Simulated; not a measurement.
# Ba2O6NaOs, a composed functional: a self-consistent calculation at fixed positions

Program: an electronic-structure code (development build), plane waves with its own PAW datasets. The cell matches entry 1535159 of the Crystallography Open Database, at 0.962 times its volume per atom.

## Input

Lengths are in Å, energies in eV and positions fractional. Keys for the starting density, mixing and convergence are left out.

```yaml
crystal:
  lattice:
    - [0.0, 4.09061896, 4.09061896]
    - [4.09061896, 0.0, 4.09061896]
    - [4.09061896, 4.09061896, 0.0]
  atoms:
    - { symbol: Ba, position: [0.25, 0.25, 0.25] }
    - { symbol: Ba, position: [0.75, 0.75, 0.75] }
    - { symbol: O, position: [0.7744, 0.2256, 0.2256] }
    - { symbol: O, position: [0.2256, 0.7744, 0.2256] }
    - { symbol: O, position: [0.2256, 0.7744, 0.7744] }
    - { symbol: O, position: [0.7744, 0.2256, 0.7744] }
    - { symbol: O, position: [0.2256, 0.2256, 0.7744] }
    - { symbol: O, position: [0.7744, 0.7744, 0.2256] }
    - { symbol: Na, position: [0.5, 0.5, 0.5] }
    - { symbol: Os, position: [0.0, 0.0, 0.0] }
kpoints:
  mp_grid: { grid: [4, 4, 4], shift: [0.0, 0.0, 0.0] }
magnetization:
  spin_polarized: false
scf:
  occupations: { method: cold, width: 0.22 }
  lower_state_search: "off"
hamiltonian:
  pseudopotentials: { kind: paw }
  xc: { exchange: pbe, correlation: pbe }
basis:
  ecutwfc: 420
```

## Result

- Free energy: -28179.6040 eV per cell, -2817.9604 eV per atom (its zero depends on the PAW datasets)
- Energy extrapolated to zero smearing: -28179.5891 eV per cell
- Valence electrons: 81
- k-points at the start of the run: 8
- Spin: not polarised

Electrons near each atom are the smooth valence density's integral over a sphere (radii in Å: Ba 1.40, O 0.95, Na 1.40, Os 1.40). The spheres may overlap, only waves up to 11 Å⁻¹ are summed, and the values aren't ionic charges.

| Atom | Electrons |
|---|---|
| Ba 1 | 7.37 |
| Ba 2 | 7.37 |
| O 3 | 5.75 |
| O 4 | 5.75 |
| O 5 | 5.75 |
| O 6 | 5.75 |
| O 7 | 5.75 |
| O 8 | 5.75 |
| Na 9 | 8.71 |
| Os 10 | 16.66 |

Long-wave Fourier components of the smooth valence density, as its integral over the cell times exp(-iG·r), in electrons:

| h k l | d, Å | Re | Im |
|---|---|---|---|
| 0 0 1 | 4.723 | 9.30 | 0.00 |
| 0 1 0 | 4.723 | 9.30 | 0.00 |
| 1 0 0 | 4.723 | 9.30 | 0.00 |
| 1 1 1 | 4.723 | 9.30 | 0.00 |
| 0 1 1 | 4.091 | 18.9 | 0.00 |
| 1 0 1 | 4.091 | 18.9 | 0.00 |
| 1 1 0 | 4.091 | 18.9 | 0.00 |
| 0 1 -1 | 2.893 | 13.4 | 0.00 |
| 1 0 -1 | 2.893 | 13.4 | 0.00 |
| 1 1 2 | 2.893 | 13.4 | 0.00 |
| 1 2 1 | 2.893 | 13.4 | 0.00 |
| 1 -1 0 | 2.893 | 13.4 | 0.00 |
| 2 1 1 | 2.893 | 13.4 | 0.00 |
| 0 1 2 | 2.467 | -0.16 | 0.00 |

This state isn't known to be the ground state.
